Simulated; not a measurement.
# Cu4La4Se4H4, r2SCAN: a self-consistent calculation at fixed positions

Program: an electronic-structure code (development build), plane waves with its own PAW datasets. The cell is a known structure type with other elements put in, then strained and with its atoms displaced. It was generated, and needn't be a real material.

## Input

Lengths are in Å, energies in eV and positions fractional. Keys for the starting density, mixing and convergence are left out.

```yaml
crystal:
  lattice:
    - [8.242647, -0.068447, -0.007428]
    - [-0.034224, 4.166598, -0.004994]
    - [-0.008034, -0.010801, 8.992343]
  atoms:
    - { symbol: Cu, position: [0.126315, 0.743545, 0.485868], spin: 1.0 }
    - { symbol: Cu, position: [0.622198, 0.745046, 0.466669], spin: 1.0 }
    - { symbol: Cu, position: [0.383274, 0.282838, 0.504636], spin: 1.0 }
    - { symbol: Cu, position: [0.881232, 0.238384, 0.51339], spin: 1.0 }
    - { symbol: La, position: [0.123501, 0.226223, 0.155329] }
    - { symbol: La, position: [0.59185, 0.250582, 0.117833] }
    - { symbol: La, position: [0.366411, 0.724967, 0.861109] }
    - { symbol: La, position: [0.88207, 0.800815, 0.861497] }
    - { symbol: Se, position: [0.116696, 0.2852, 0.675801] }
    - { symbol: Se, position: [0.625819, 0.282873, 0.640576] }
    - { symbol: Se, position: [0.36089, 0.692512, 0.323435] }
    - { symbol: Se, position: [0.837865, 0.793923, 0.311338] }
    - { symbol: H, position: [0.106745, 0.723524, 0.020366] }
    - { symbol: H, position: [0.621431, 0.764731, 0.004691] }
    - { symbol: H, position: [0.389204, 0.225082, 0.013999] }
    - { symbol: H, position: [0.851749, 0.269413, 0.00397] }
kpoints:
  mp_grid: { grid: [3, 4, 2], shift: [0.0, 0.0, 0.0] }
magnetization:
  spin_polarized: true
scf:
  occupations: { method: fermi_dirac }
hamiltonian:
  pseudopotentials: { kind: paw }
  xc: r2scan
basis:
  ecutwfc: 500
```

## Result

- Free energy: -73570.5771 eV per cell, -4598.1611 eV per atom (its zero depends on the PAW datasets)
- Energy extrapolated to zero smearing: -73570.4381 eV per cell
- Valence electrons: 188
- k-points at the start of the run: 14
- Spin: collinear
- Total spin moment of the cell: about 2.2 μB

Electrons near each atom are the smooth valence density's integral over a sphere (radii in Å: Cu 1.40, La 1.40, Se 1.40, H 0.66). The spheres may overlap, only waves up to 11 Å⁻¹ are summed, and the values aren't ionic charges. The spin moments are the program's own, from other spheres that don't overlap.

| Atom | Electrons | Spin moment, μB |
|---|---|---|
| Cu 1 | 18.33 | 0.02 |
| Cu 2 | 18.60 | 0.02 |
| Cu 3 | 18.52 | 0.02 |
| Cu 4 | 18.43 | 0.02 |
| La 5 | 8.15 | 0.10 |
| La 6 | 8.30 | 0.06 |
| La 7 | 8.16 | 0.17 |
| La 8 | 8.13 | 0.09 |
| Se 9 | 15.10 | 0.01 |
| Se 10 | 15.17 | 0.02 |
| Se 11 | 15.20 | 0.02 |
| Se 12 | 15.11 | 0.01 |
| H 13 | 0.68 | 0.02 |
| H 14 | 0.69 | 0.02 |
| H 15 | 0.74 | 0.01 |
| H 16 | 0.67 | 0.01 |

Long-wave Fourier components of the smooth valence density, as its integral over the cell times exp(-iG·r), in electrons:

| h k l | d, Å | Re | Im |
|---|---|---|---|
| 0 0 1 | 8.992 | -73.2 | -5.77 |
| 1 0 0 | 8.242 | -2.31 | -0.12 |
| 1 0 -1 | 6.081 | 0.01 | -6.98 |
| 1 0 1 | 6.070 | 3.18 | 3.93 |
| 0 0 2 | 4.496 | 36.3 | 1.95 |
| 0 1 0 | 4.166 | -8.03 | -0.78 |
| 2 0 0 | 4.121 | -0.91 | -1.27 |
| 1 0 -2 | 3.950 | -6.23 | 5.65 |
| 1 0 2 | 3.944 | -5.10 | -0.80 |
| 0 1 -1 | 3.784 | -24.1 | 6.60 |
| 0 1 1 | 3.777 | 39.6 | -0.29 |
| 2 0 -1 | 3.749 | -17.8 | -2.82 |
| 2 0 1 | 3.744 | 20.3 | 10.4 |
| 1 -1 0 | 3.743 | 9.94 | 11.4 |

This state isn't known to be the ground state.
